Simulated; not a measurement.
# Se4Cm2, PBE +U: a self-consistent calculation at fixed positions

Program: an electronic-structure code (development build), plane waves with its own PAW datasets. The cell is strained, with displaced atoms. It was generated, and needn't be a real material.

## Input

Lengths are in Å, energies in eV and positions fractional. Keys for the starting density, mixing and convergence are left out.

```yaml
crystal:
  lattice:
    - [4.179387, -0.006211, 0.003989]
    - [-0.006211, 4.167941, 0.00224]
    - [0.008151, 0.004577, 8.588032]
  atoms:
    - { symbol: Se, position: [0.006358, 0.997873, 0.997409] }
    - { symbol: Se, position: [0.500899, 0.513327, 0.994913] }
    - { symbol: Se, position: [0.508567, 0.008948, 0.626746] }
    - { symbol: Se, position: [0.007392, 0.497416, 0.378908] }
    - { symbol: Cm, position: [0.482293, 0.997945, 0.28134] }
    - { symbol: Cm, position: [0.003207, 0.506765, 0.724377] }
kpoints:
  mp_grid: { grid: [4, 4, 2], shift: [0.0, 0.5, 0.0] }
magnetization:
  spin_polarized: true
scf:
  occupations: { method: fermi_dirac }
hamiltonian:
  pseudopotentials: { kind: paw }
  xc: pbe
  hubbard:
    projectors: all-electron-ortho-atomic
    sites: [{ species: Cm, l: f, u_eff: 6.87 }]
basis:
  ecutwfc: 420
```

## Result

- Free energy: -54272.9156 eV per cell, -9045.4859 eV per atom (its zero depends on the PAW datasets)
- Energy extrapolated to zero smearing: -54272.9110 eV per cell
- Valence electrons: 100
- k-points at the start of the run: 16
- Spin: collinear
- Total spin moment of the cell: about 14.0 μB

Electrons near each atom are the smooth valence density's integral over a sphere (radii in Å: Se 1.40, Cm 1.40). The spheres may overlap, only waves up to 11 Å⁻¹ are summed, and the values aren't ionic charges. The spin moments are the program's own, from other spheres that don't overlap.

| Atom | Electrons | Spin moment, μB |
|---|---|---|
| Se 1 | 14.90 | -0.04 |
| Se 2 | 14.90 | -0.04 |
| Se 3 | 15.10 | -0.08 |
| Se 4 | 15.10 | -0.08 |
| Cm 5 | 15.21 | 6.88 |
| Cm 6 | 15.24 | 6.87 |

Long-wave Fourier components of the smooth valence density, as its integral over the cell times exp(-iG·r), in electrons:

| h k l | d, Å | Re | Im |
|---|---|---|---|
| 0 0 1 | 8.588 | 2.86 | 1.23 |
| 0 0 2 | 4.294 | 2.76 | 2.09 |
| 1 0 0 | 4.179 | 0.08 | -1.98 |
| 0 1 0 | 4.168 | 0.02 | 0.99 |
| 1 0 1 | 3.761 | -1.82 | 4.85 |
| 1 0 -1 | 3.755 | 1.99 | -5.19 |
| 0 1 1 | 3.751 | -0.06 | -3.73 |
| 0 1 -1 | 3.748 | -0.04 | 7.14 |
| 1 0 2 | 2.998 | 1.94 | 15.6 |
| 0 1 2 | 2.992 | -0.90 | -14.9 |
| 1 0 -2 | 2.992 | -0.98 | -14.1 |
| 0 1 -2 | 2.989 | -0.06 | 16.0 |
| 1 -1 0 | 2.956 | -18.9 | -0.21 |
| 1 1 0 | 2.947 | -18.7 | -0.30 |

This state isn't known to be the ground state. An open f shell has many self-consistent states, and a run often ends in a higher one.
